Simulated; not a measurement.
# InBi, a composed functional: a self-consistent calculation at fixed positions

Program: an electronic-structure code (development build), plane waves with its own PAW datasets. The cell is a known structure type with other elements put in, at an estimated volume, with no exact symmetry. It was generated, and needn't be a real material.

## Input

Lengths are in Å, energies in eV and positions fractional. Keys for the starting density, mixing and convergence are left out.

```yaml
crystal:
  lattice:
    - [0.03308463, 3.43386595, 3.43299397]
    - [3.45869871, 0.03426216, 3.43181745]
    - [3.44685536, 3.42084609, 0.04610551]
  atoms:
    - { symbol: In, position: [0.249857, 0.279885, 0.237184] }
    - { symbol: Bi, position: [0.997989, 0.978704, 0.004865] }
kpoints:
  mp_grid: { grid: [5, 5, 5], shift: [0.0, 0.0, 0.0] }
magnetization:
  spin_polarized: false
scf:
  occupations: { method: fermi_dirac, width: 0.0151 }
  lower_state_search: "off"
hamiltonian:
  pseudopotentials: { kind: paw }
  xc: { exchange: b88, correlation: pbe }
basis:
  ecutwfc: 420
```

## Result

- Free energy: -18058.1809 eV per cell, -9029.0905 eV per atom (its zero depends on the PAW datasets)
- Energy extrapolated to zero smearing: -18058.1805 eV per cell
- Valence electrons: 28
- k-points at the start of the run: 63
- Spin: not polarised

Electrons near each atom are the smooth valence density's integral over a sphere (radii in Å: In 1.40, Bi 1.40). The spheres may overlap, only waves up to 11 Å⁻¹ are summed, and the values aren't ionic charges.

| Atom | Electrons |
|---|---|
| In 1 | 11.43 |
| Bi 2 | 12.91 |

Long-wave Fourier components of the smooth valence density, as its integral over the cell times exp(-iG·r), in electrons:

| h k l | d, Å | Re | Im |
|---|---|---|---|
| 1 1 1 | 3.991 | 11.1 | 10.4 |
| 1 0 0 | 3.940 | 10.1 | -9.07 |
| 0 1 0 | 3.938 | 8.31 | -7.69 |
| 0 0 1 | 3.920 | 10.8 | -9.44 |
| 0 1 1 | 3.436 | 0.64 | 1.82 |
| 1 0 1 | 3.410 | 0.64 | -0.84 |
| 1 1 0 | 3.409 | 0.66 | 2.86 |
| 1 2 1 | 2.436 | 11.7 | -0.31 |
| 1 1 2 | 2.428 | 12.1 | 0.34 |
| 2 1 1 | 2.428 | 12.0 | 0.11 |
| 1 -1 0 | 2.413 | 11.8 | 0.42 |
| 1 0 -1 | 2.404 | 11.9 | -0.23 |
| 0 1 -1 | 2.394 | 11.6 | -0.64 |
| 1 2 2 | 2.083 | 3.45 | -3.86 |

This state isn't known to be the ground state.
